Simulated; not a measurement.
# ErAg, a composed functional: a self-consistent calculation at fixed positions

Program: an electronic-structure code (development build), plane waves with its own PAW datasets. The cell is a known structure type with other elements put in, then strained and with its atoms displaced. It was generated, and needn't be a real material.

## Input

Lengths are in Å, energies in eV and positions fractional. Keys for the starting density, mixing and convergence are left out.

```yaml
crystal:
  lattice:
    - [3.158998, -0.050089, 0.034379]
    - [-0.050089, 3.277188, -0.067097]
    - [0.034379, -0.067097, 3.355951]
  atoms:
    - { symbol: Er, position: [0.474476, 0.493248, 0.513481] }
    - { symbol: Ag, position: [0.963933, 0.059534, 0.9931] }
kpoints:
  mp_grid: { grid: [6, 6, 5], shift: [0.5, 0.5, 0.0] }
magnetization:
  spin_polarized: false
scf:
  occupations: { method: fermi_dirac, width: 0.0734 }
  lower_state_search: "off"
hamiltonian:
  pseudopotentials: { kind: paw }
  xc: { exchange: { rpbe: 0.2, pbe: 0.8 }, correlation: lda }
basis:
  ecutwfc: 420
```

## Result

- Free energy: -19811.4447 eV per cell, -9905.7223 eV per atom (its zero depends on the PAW datasets)
- Energy extrapolated to zero smearing: -19811.2892 eV per cell
- Valence electrons: 41
- k-points at the start of the run: 90
- Spin: not polarised

Electrons near each atom are the smooth valence density's integral over a sphere (radii in Å: Er 1.40, Ag 1.40). The spheres may overlap, only waves up to 11 Å⁻¹ are summed, and the values aren't ionic charges.

| Atom | Electrons |
|---|---|
| Er 1 | 20.45 |
| Ag 2 | 18.55 |

Long-wave Fourier components of the smooth valence density, as its integral over the cell times exp(-iG·r), in electrons:

| h k l | d, Å | Re | Im |
|---|---|---|---|
| 0 0 1 | 3.353 | -1.95 | 1.92 |
| 0 1 0 | 3.274 | -2.90 | -5.58 |
| 1 0 0 | 3.157 | -2.10 | 0.54 |
| 0 1 -1 | 2.391 | 21.7 | -2.63 |
| 1 0 1 | 2.322 | 21.6 | 3.58 |
| 1 -1 0 | 2.308 | 20.0 | 7.02 |
| 0 1 1 | 2.297 | 21.2 | -3.72 |
| 1 0 -1 | 2.276 | 21.0 | 4.64 |
| 1 1 0 | 2.239 | 20.9 | 0.92 |
| 1 -1 1 | 1.941 | -3.65 | 4.43 |
| 1 1 -1 | 1.873 | -1.78 | -4.14 |
| 1 -1 -1 | 1.864 | -2.97 | 2.04 |
| 1 1 1 | 1.851 | -2.00 | -1.88 |
| 0 0 2 | 1.677 | 14.2 | -0.81 |

This state isn't known to be the ground state.
